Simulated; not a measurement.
# MgB, PBE: a self-consistent calculation at fixed positions

Program: an electronic-structure code (development build), plane waves with its own PAW datasets. The system is an isolated atom, molecule or cluster in a periodic box.

## Input

Lengths are in Å, energies in eV and positions fractional. Keys for the starting density, mixing and convergence are left out.

```yaml
crystal:
  lattice:
    - [7.207483, 0.0, 0.0]
    - [0.0, 10.97268, 0.0]
    - [0.0, 0.0, 5.908903]
  atoms:
    - { symbol: Mg, position: [0.807679, 0.974403, 0.199327] }
    - { symbol: B, position: [0.895845, 0.809186, 0.208778] }
kpoints:
  mp_grid: { grid: [1, 1, 1], shift: [0.0, 0.0, 0.0] }
magnetization:
  spin_polarized: false
scf:
  occupations: { method: fermi_dirac }
  lower_state_search: "off"
hamiltonian:
  pseudopotentials: { kind: paw }
  xc: pbe
basis:
  ecutwfc: 420
```

## Result

- Free energy: -2071.9558 eV per cell, -1035.9779 eV per atom (its zero depends on the PAW datasets)
- Energy extrapolated to zero smearing: -2071.8467 eV per cell
- Valence electrons: 13
- k-points at the start of the run: 1
- Spin: not polarised

Electrons near each atom are the smooth valence density's integral over a sphere (radii in Å: Mg 1.40, B 1.15). The spheres may overlap, only waves up to 11 Å⁻¹ are summed, and the values aren't ionic charges.

| Atom | Electrons |
|---|---|
| Mg 1 | 9.04 |
| B 2 | 2.19 |

Long-wave Fourier components of the smooth valence density, as its integral over the cell times exp(-iG·r), in electrons:

| h k l | d, Å | Re | Im |
|---|---|---|---|
| 0 1 0 | 10.973 | 10.4 | 4.25 |
| 1 0 0 | 7.207 | 5.33 | 10.0 |
| 1 1 0 | 6.024 | 1.06 | 11.0 |
| 1 -1 0 | 6.024 | 6.48 | 6.25 |
| 0 0 1 | 5.909 | 3.37 | -10.7 |
| 0 2 0 | 5.486 | 6.38 | 4.26 |
| 0 1 1 | 5.202 | 6.25 | -7.76 |
| 0 1 -1 | 5.202 | -0.59 | 9.74 |
| 1 0 1 | 4.569 | 9.88 | -1.69 |
| 1 0 -1 | 4.569 | -7.19 | 7.15 |
| 1 2 0 | 4.365 | -1.65 | 8.26 |
| 1 -2 0 | 4.365 | 4.79 | 4.29 |
| 1 1 1 | 4.218 | 9.67 | 1.97 |
| 1 1 -1 | 4.218 | -8.95 | 3.93 |

This state isn't known to be the ground state.
